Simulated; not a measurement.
# P4O10, PBE: a self-consistent calculation at fixed positions

Program: an electronic-structure code (development build), plane waves with its own PAW datasets. The cell matches entry 1544347 of the Crystallography Open Database, at 1.006 times its volume per atom.

## Input

Lengths are in Å, energies in eV and positions fractional. Keys for the starting density, mixing and convergence are left out.

```yaml
crystal:
  lattice:
    - [0.0, 4.065508, 2.637695]
    - [0.0, -4.065508, 2.637695]
    - [8.173098, 0.0, -2.637695]
  atoms:
    - { symbol: P, position: [0.34417, 0.00537, 0.34954] }
    - { symbol: P, position: [0.65583, 0.99463, 0.65046] }
    - { symbol: P, position: [0.74463, 0.90583, 0.15046] }
    - { symbol: P, position: [0.75537, 0.59417, 0.84954] }
    - { symbol: O, position: [0.51308, 0.34308, 0.38796] }
    - { symbol: O, position: [0.95512, 0.12512, 0.61204] }
    - { symbol: O, position: [0.87512, 0.20512, 0.11204] }
    - { symbol: O, position: [0.09308, 0.76308, 0.88796] }
    - { symbol: O, position: [0.45859, 0.81943, 0.22682] }
    - { symbol: O, position: [0.59261, 0.23177, 0.77318] }
    - { symbol: O, position: [0.98177, 0.84261, 0.27318] }
    - { symbol: O, position: [0.56943, 0.70859, 0.72682] }
    - { symbol: O, position: [0.3566, 0.8566, 0.5] }
    - { symbol: O, position: [0.6066, 0.6066, 0.0] }
kpoints:
  mp_grid: { grid: [4, 4, 3], shift: [0.0, 0.0, 0.5] }
magnetization:
  spin_polarized: false
scf:
  occupations: { method: fermi_dirac }
  lower_state_search: "off"
hamiltonian:
  pseudopotentials: { kind: paw }
  xc: pbe
total_charge: 1
basis:
  ecutwfc: 420
```

## Result

- Free energy: -8701.4953 eV per cell, -621.5354 eV per atom (its zero depends on the PAW datasets)
- Energy extrapolated to zero smearing: -8701.3460 eV per cell
- Valence electrons: 79
- k-points at the start of the run: 17
- Spin: not polarised

Electrons near each atom are the smooth valence density's integral over a sphere (radii in Å: P 1.39, O 0.95). The spheres may overlap, only waves up to 11 Å⁻¹ are summed, and the values aren't ionic charges.

| Atom | Electrons |
|---|---|
| P 1 | 9.51 |
| P 2 | 9.51 |
| P 3 | 9.51 |
| P 4 | 9.51 |
| O 5 | 5.83 |
| O 6 | 5.83 |
| O 7 | 5.83 |
| O 8 | 5.83 |
| O 9 | 6.03 |
| O 10 | 6.03 |
| O 11 | 6.03 |
| O 12 | 6.03 |
| O 13 | 6.01 |
| O 14 | 6.01 |

Long-wave Fourier components of the smooth valence density, as its integral over the cell times exp(-iG·r), in electrons:

| h k l | d, Å | Re | Im |
|---|---|---|---|
| 0 1 0 | 4.272 | 11.3 | 11.0 |
| 0 1 -1 | 4.272 | -11.0 | 11.3 |
| 1 0 0 | 4.272 | -11.0 | 11.3 |
| 1 0 -1 | 4.272 | 11.3 | 11.0 |
| 0 0 2 | 4.087 | -8.98 | 0.00 |
| 1 -1 1 | 3.640 | 3.27 | 0.00 |
| 1 -1 -1 | 3.640 | 3.27 | 0.00 |
| 0 1 1 | 3.435 | -6.34 | 0.52 |
| 0 1 -2 | 3.435 | 0.52 | 6.34 |
| 1 0 1 | 3.435 | 0.52 | 6.34 |
| 1 0 -2 | 3.435 | -6.34 | 0.52 |
| 1 -1 2 | 2.882 | 23.3 | 0.00 |
| 1 -1 -2 | 2.882 | -23.3 | 0.00 |
| 0 1 2 | 2.630 | -9.20 | -9.27 |

This state isn't known to be the ground state.
